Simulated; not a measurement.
# K2Cu2As2, PBE: a self-consistent calculation at fixed positions

Program: an electronic-structure code (development build), plane waves with its own PAW datasets. The cell is a known structure type with other elements put in, at an estimated volume. It was generated, and needn't be a real material.

## Input

Lengths are in Å, energies in eV and positions fractional. Keys for the starting density, mixing and convergence are left out.

```yaml
crystal:
  lattice:
    - [3.86956875, 0.0, 0.0]
    - [-1.93478438, 3.35114832, 0.0]
    - [0.0, 0.0, 12.08980813]
  atoms:
    - { symbol: K, position: [0.3333, 0.6667, 0.0] }
    - { symbol: K, position: [0.6666, 0.3333, 0.5] }
    - { symbol: Cu, position: [0.0, 0.0, 0.2823], spin: 1, spin_axis: [0.44721, 0.0, 0.89443] }
    - { symbol: Cu, position: [0.0, 0.0, 0.7823], spin: 1, spin_axis: [0.44721, 0.0, -0.89443] }
    - { symbol: As, position: [0.3333, 0.6667, 0.6795] }
    - { symbol: As, position: [0.6666, 0.3333, 0.1795] }
kpoints:
  mp_grid: { grid: [5, 5, 2], shift: [0.0, 0.0, 0.5] }
magnetization:
  noncollinear: true
  spin_orbit: false
scf:
  occupations: { method: methfessel_paxton, width: 0.069 }
hamiltonian:
  pseudopotentials: { kind: paw }
  xc: pbe
basis:
  ecutwfc: 420
```

## Result

- Free energy: -26037.1165 eV per cell, -4339.5194 eV per atom (its zero depends on the PAW datasets)
- Energy extrapolated to zero smearing: -26037.1159 eV per cell
- Valence electrons: 86
- k-points at the start of the run: 15
- Spin: spinor wavefunctions, with every site's spin moment under 0.01 μB

Electrons near each atom are the smooth valence density's integral over a sphere (radii in Å: K 1.40, Cu 1.40, As 1.40). The spheres may overlap, only waves up to 11 Å⁻¹ are summed, and the values aren't ionic charges.

| Atom | Electrons |
|---|---|
| K 1 | 7.86 |
| K 2 | 7.86 |
| Cu 3 | 18.30 |
| Cu 4 | 18.30 |
| As 5 | 13.96 |
| As 6 | 13.96 |

Long-wave Fourier components of the smooth valence density, as its integral over the cell times exp(-iG·r), in electrons:

| h k l | d, Å | Re | Im |
|---|---|---|---|
| 0 0 2 | 6.045 | -34.7 | -7.02 |
| 0 1 0 | 3.351 | 14.1 | 0.00 |
| 1 0 0 | 3.351 | 14.0 | -0.01 |
| 1 -1 0 | 3.351 | 14.0 | -0.01 |
| 0 1 1 | 3.229 | -16.5 | 1.49 |
| 0 1 -1 | 3.229 | 16.5 | 1.49 |
| 1 0 1 | 3.229 | 16.5 | -1.49 |
| 1 0 -1 | 3.229 | -16.5 | -1.50 |
| 1 -1 1 | 3.229 | -16.5 | 1.49 |
| 1 -1 -1 | 3.229 | 16.5 | 1.50 |
| 0 0 4 | 3.022 | 26.1 | -1.69 |
| 0 1 2 | 2.931 | -25.2 | 18.9 |
| 0 1 -2 | 2.931 | -25.2 | -18.9 |
| 1 0 2 | 2.931 | -25.2 | 18.9 |

This state isn't known to be the ground state.
